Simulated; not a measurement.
# Mg2Tm2, PBE +U: a self-consistent calculation at fixed positions

Program: an electronic-structure code (development build), plane waves with its own PAW datasets. The cell matches entry 1538871 of the Crystallography Open Database, at 0.970 times its volume per atom.

## Input

Lengths are in Å, energies in eV and positions fractional. Keys for the starting density, mixing and convergence are left out.

```yaml
crystal:
  lattice:
    - [3.7114068, 3.7114068, 0.0]
    - [3.7114068, -3.7114068, 0.0]
    - [0.0, 0.0, 3.7114068]
  atoms:
    - { symbol: Mg, position: [0.0, 0.0, 0.0] }
    - { symbol: Mg, position: [0.5, 0.5, 0.0] }
    - { symbol: Tm, position: [0.0, 0.5, 0.5], spin: 2.0 }
    - { symbol: Tm, position: [0.5, 0.0, 0.5], spin: -2.0 }
kpoints:
  mp_grid: { grid: [4, 4, 5], shift: [0.5, 0.5, 0.5] }
magnetization:
  spin_polarized: true
scf:
  occupations: { method: fermi_dirac, width: 0.0162 }
hamiltonian:
  pseudopotentials: { kind: paw }
  xc: pbe
  hubbard:
    projectors: all-electron-ortho-atomic
    sites: [{ species: Tm, l: f, u_eff: 3.67 }]
basis:
  ecutwfc: 420
```

## Result

- Free energy: -29670.0054 eV per cell, -7417.5013 eV per atom (its zero depends on the PAW datasets)
- Energy extrapolated to zero smearing: -29670.0031 eV per cell
- Valence electrons: 66
- k-points at the start of the run: 40 (the crystal's symmetry wasn't imposed)
- Spin: collinear
- Total spin moment of the cell: about -0.2 μB

Electrons near each atom are the smooth valence density's integral over a sphere (radii in Å: Mg 1.40, Tm 1.40). The spheres may overlap, only waves up to 11 Å⁻¹ are summed, and the values aren't ionic charges. The spin moments are the program's own, from other spheres that don't overlap.

| Atom | Electrons | Spin moment, μB |
|---|---|---|
| Mg 1 | 9.05 | -0.02 |
| Mg 2 | 9.05 | -0.02 |
| Tm 3 | 21.00 | 1.07 |
| Tm 4 | 21.00 | -1.12 |

Long-wave Fourier components of the smooth valence density, as its integral over the cell times exp(-iG·r), in electrons:

| h k l | d, Å | Re | Im |
|---|---|---|---|
| 1 -1 0 | 3.711 | -19.6 | 0.00 |
| 0 0 1 | 3.711 | -19.6 | 0.00 |
| 1 1 0 | 3.711 | -19.6 | 0.00 |
| 0 2 0 | 2.624 | 42.4 | 0.00 |
| 1 1 1 | 2.624 | 42.4 | 0.00 |
| 1 1 -1 | 2.624 | 42.4 | 0.00 |
| 1 -1 1 | 2.624 | 42.4 | 0.00 |
| 1 -1 -1 | 2.624 | 42.4 | 0.00 |
| 2 0 0 | 2.624 | 42.4 | 0.00 |
| 0 2 1 | 2.143 | -13.2 | 0.00 |
| 0 2 -1 | 2.143 | -13.2 | 0.00 |
| 2 0 1 | 2.143 | -13.2 | 0.00 |
| 2 0 -1 | 2.143 | -13.2 | 0.00 |
| 2 -2 0 | 1.856 | 32.7 | 0.00 |

This state isn't known to be the ground state. An open f shell has many self-consistent states, and a run often ends in a higher one.
